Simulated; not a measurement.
# TlS2CrSe, r2SCAN: a self-consistent calculation at fixed positions

Program: an electronic-structure code (development build), plane waves with its own PAW datasets. The cell is a crystal's, with a point defect. It was generated, and needn't be a real material.

## Input

Lengths are in Å, energies in eV and positions fractional. Keys for the starting density, mixing and convergence are left out.

```yaml
crystal:
  lattice:
    - [4.121454, -0.0402, 0.002201]
    - [-2.095541, 3.410099, -0.011723]
    - [-2.067787, 1.124763, 7.872994]
  atoms:
    - { symbol: Tl, position: [0.155876, 0.810356, 0.504682] }
    - { symbol: S, position: [0.38031, 0.609119, 0.168872] }
    - { symbol: Cr, position: [0.007186, 0.004993, 0.000498] }
    - { symbol: S, position: [0.608148, 0.38947, 0.828124] }
    - { symbol: Se, position: [0.786236, 0.182771, 0.282716] }
kpoints:
  mp_grid: { grid: [5, 5, 3], shift: [0.5, 0.5, 0.5] }
magnetization:
  spin_polarized: false
scf:
  occupations: { method: fermi_dirac }
  lower_state_search: "off"
hamiltonian:
  pseudopotentials: { kind: paw }
  xc: r2scan
basis:
  ecutwfc: 500
```

## Result

- Free energy: -22128.0596 eV per cell, -4425.6119 eV per atom (its zero depends on the PAW datasets)
- Energy extrapolated to zero smearing: -22127.9066 eV per cell
- Valence electrons: 55
- k-points at the start of the run: 38
- Spin: not polarised

Electrons near each atom are the smooth valence density's integral over a sphere (radii in Å: Tl 1.40, S 1.32, Cr 1.40, Se 1.40). The spheres may overlap, only waves up to 11 Å⁻¹ are summed, and the values aren't ionic charges.

| Atom | Electrons |
|---|---|
| Tl 1 | 11.22 |
| S 2 | 5.46 |
| Cr 3 | 12.80 |
| S 4 | 5.15 |
| Se 5 | 15.19 |

Long-wave Fourier components of the smooth valence density, as its integral over the cell times exp(-iG·r), in electrons:

| h k l | d, Å | Re | Im |
|---|---|---|---|
| 0 0 1 | 7.878 | 3.46 | -14.2 |
| 0 0 2 | 3.939 | 3.98 | 4.45 |
| 1 -1 -1 | 3.511 | 4.26 | -4.27 |
| 1 0 0 | 3.452 | 12.3 | 4.30 |
| 1 -1 0 | 3.406 | -2.67 | 0.49 |
| 0 1 0 | 3.358 | 12.8 | -3.76 |
| 1 0 -1 | 3.350 | -4.83 | 6.18 |
| 0 1 1 | 3.253 | -3.27 | -9.68 |
| 1 -1 -2 | 3.039 | 11.4 | -8.71 |
| 1 0 1 | 3.002 | 10.6 | 0.59 |
| 0 1 -1 | 2.948 | 10.9 | -0.28 |
| 1 -1 1 | 2.846 | 25.1 | 12.1 |
| 1 0 -2 | 2.811 | 19.1 | -15.6 |
| 0 1 2 | 2.746 | 15.5 | 15.7 |

This state isn't known to be the ground state.
